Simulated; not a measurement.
# S8Nb4Na4, r2SCAN: a self-consistent calculation at fixed positions

Program: an electronic-structure code (development build), plane waves with its own PAW datasets. The cell is a slab in vacuum. It was generated, and needn't be a real material.

## Input

Lengths are in Å, energies in eV and positions fractional. Keys for the starting density, mixing and convergence are left out.

```yaml
crystal:
  lattice:
    - [3.358075, 0.0, 0.0]
    - [0.788647, -14.215353, 0.0]
    - [0.0, 0.0, 21.95893168]
  atoms:
    - { symbol: S, position: [0.788096, 0.146845, 0.4799215] }
    - { symbol: S, position: [0.257485, 0.15352, 0.60435974] }
    - { symbol: S, position: [0.758077, 0.640828, 0.38708623] }
    - { symbol: S, position: [0.24584, 0.639793, 0.5188835] }
    - { symbol: S, position: [0.743855, 0.344874, 0.47729999] }
    - { symbol: S, position: [0.226175, 0.358387, 0.61291377] }
    - { symbol: S, position: [0.774024, 0.867314, 0.39433617] }
    - { symbol: S, position: [0.256138, 0.854512, 0.53252982] }
    - { symbol: Nb, position: [0.242364, 0.246908, 0.43949968] }
    - { symbol: Nb, position: [0.771237, 0.250259, 0.55822357] }
    - { symbol: Nb, position: [0.22529, 0.753629, 0.44134756] }
    - { symbol: Nb, position: [0.685762, 0.73541, 0.56713319] }
    - { symbol: Na, position: [0.284064, 0.011509, 0.43995936] }
    - { symbol: Na, position: [0.72598, 0.978389, 0.55970171] }
    - { symbol: Na, position: [0.247804, 0.493924, 0.43297507] }
    - { symbol: Na, position: [0.803369, 0.489434, 0.57654413] }
kpoints:
  mp_grid: { grid: [5, 2, 1], shift: [0.0, 0.5, 0.0] }
magnetization:
  spin_polarized: false
scf:
  occupations: { method: fermi_dirac }
  lower_state_search: "off"
hamiltonian:
  pseudopotentials: { kind: paw }
  xc: r2scan
efield:
  axis: 3
  dipole_correction: true
basis:
  ecutwfc: 500
```

## Result

- Free energy: -31467.2435 eV per cell, -1966.7027 eV per atom (its zero depends on the PAW datasets)
- Energy extrapolated to zero smearing: -31467.1601 eV per cell
- Valence electrons: 136
- k-points at the start of the run: 5
- Spin: not polarised

Electrons near each atom are the smooth valence density's integral over a sphere (radii in Å: S 1.32, Nb 1.40, Na 1.40). The spheres may overlap, only waves up to 11 Å⁻¹ are summed, and the values aren't ionic charges.

| Atom | Electrons |
|---|---|
| S 1 | 5.83 |
| S 2 | 5.48 |
| S 3 | 5.29 |
| S 4 | 5.69 |
| S 5 | 5.89 |
| S 6 | 5.38 |
| S 7 | 5.37 |
| S 8 | 5.65 |
| Nb 9 | 11.71 |
| Nb 10 | 11.77 |
| Nb 11 | 11.33 |
| Nb 12 | 11.48 |
| Na 13 | 8.34 |
| Na 14 | 8.39 |
| Na 15 | 8.28 |
| Na 16 | 8.38 |

Long-wave Fourier components of the smooth valence density, as its integral over the cell times exp(-iG·r), in electrons:

| h k l | d, Å | Re | Im |
|---|---|---|---|
| 0 0 1 | 21.959 | -122 | 1.20 |
| 0 1 0 | 14.215 | -0.78 | -1.27 |
| 0 1 1 | 11.933 | 7.59 | 0.13 |
| 0 1 -1 | 11.933 | -7.68 | 2.62 |
| 0 0 2 | 10.979 | 84.7 | -1.85 |
| 0 1 2 | 8.689 | -7.84 | 0.23 |
| 0 1 -2 | 8.689 | 11.9 | -3.49 |
| 0 0 3 | 7.320 | -38.5 | 1.60 |
| 0 2 0 | 7.108 | -22.7 | 0.85 |
| 0 2 1 | 6.762 | 19.1 | -1.42 |
| 0 2 -1 | 6.762 | 22.1 | 0.17 |
| 0 1 3 | 6.508 | 0.99 | 0.38 |
| 0 1 -3 | 6.508 | -8.97 | 3.41 |
| 0 2 2 | 5.967 | -13.0 | 1.24 |

This state isn't known to be the ground state.
